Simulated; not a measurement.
# Br2S2Cs2, r2SCAN: a self-consistent calculation at fixed positions

Program: an electronic-structure code (development build), plane waves with its own PAW datasets. The cell is a known structure type with other elements put in, at an estimated volume. It was generated, and needn't be a real material.

## Input

Lengths are in Å, energies in eV and positions fractional. Keys for the starting density, mixing and convergence are left out.

```yaml
crystal:
  lattice:
    - [4.913003, 0.0, 0.0]
    - [0.0, 4.913003, 0.0]
    - [0.0, 0.0, 8.056925]
  atoms:
    - { symbol: Br, position: [0.0, 0.0, 0.0] }
    - { symbol: Br, position: [0.5, 0.5, 0.0] }
    - { symbol: S, position: [0.0, 0.5, 0.1798] }
    - { symbol: S, position: [0.5, 0.0, 0.8202] }
    - { symbol: Cs, position: [0.0, 0.5, 0.6576] }
    - { symbol: Cs, position: [0.5, 0.0, 0.3424] }
kpoints:
  mp_grid: { grid: [4, 4, 3], shift: [0.0, 0.0, 0.5] }
magnetization:
  spin_polarized: false
scf:
  occupations: { method: fermi_dirac }
  lower_state_search: "off"
hamiltonian:
  pseudopotentials: { kind: paw }
  xc: r2scan
basis:
  ecutwfc: 500
```

## Result

- Free energy: -18769.7081 eV per cell, -3128.2847 eV per atom (its zero depends on the PAW datasets)
- Energy extrapolated to zero smearing: -18769.5694 eV per cell
- Valence electrons: 44
- k-points at the start of the run: 12
- Spin: not polarised

Electrons near each atom are the smooth valence density's integral over a sphere (radii in Å: Br 1.40, S 1.32, Cs 1.40). The spheres may overlap, only waves up to 11 Å⁻¹ are summed, and the values aren't ionic charges.

| Atom | Electrons |
|---|---|
| Br 1 | 5.98 |
| Br 2 | 5.98 |
| S 3 | 5.02 |
| S 4 | 5.02 |
| Cs 5 | 6.68 |
| Cs 6 | 6.68 |

Long-wave Fourier components of the smooth valence density, as its integral over the cell times exp(-iG·r), in electrons:

| h k l | d, Å | Re | Im |
|---|---|---|---|
| 0 0 1 | 8.057 | 9.00 | 0.00 |
| 0 1 1 | 4.195 | 0.00 | -0.94 |
| 0 1 -1 | 4.195 | 0.00 | 0.94 |
| 1 0 1 | 4.195 | 0.00 | 0.94 |
| 1 0 -1 | 4.195 | 0.00 | -0.94 |
| 0 0 2 | 4.029 | -0.19 | 0.00 |
| 1 1 0 | 3.474 | -7.13 | 0.00 |
| 1 -1 0 | 3.474 | -7.13 | 0.00 |
| 1 1 1 | 3.190 | 7.71 | 0.00 |
| 1 1 -1 | 3.190 | 7.71 | 0.00 |
| 1 -1 1 | 3.190 | 7.71 | 0.00 |
| 1 -1 -1 | 3.190 | 7.71 | 0.00 |
| 0 1 2 | 3.115 | 0.00 | 9.98 |
| 0 1 -2 | 3.115 | 0.00 | -9.98 |

This state isn't known to be the ground state.
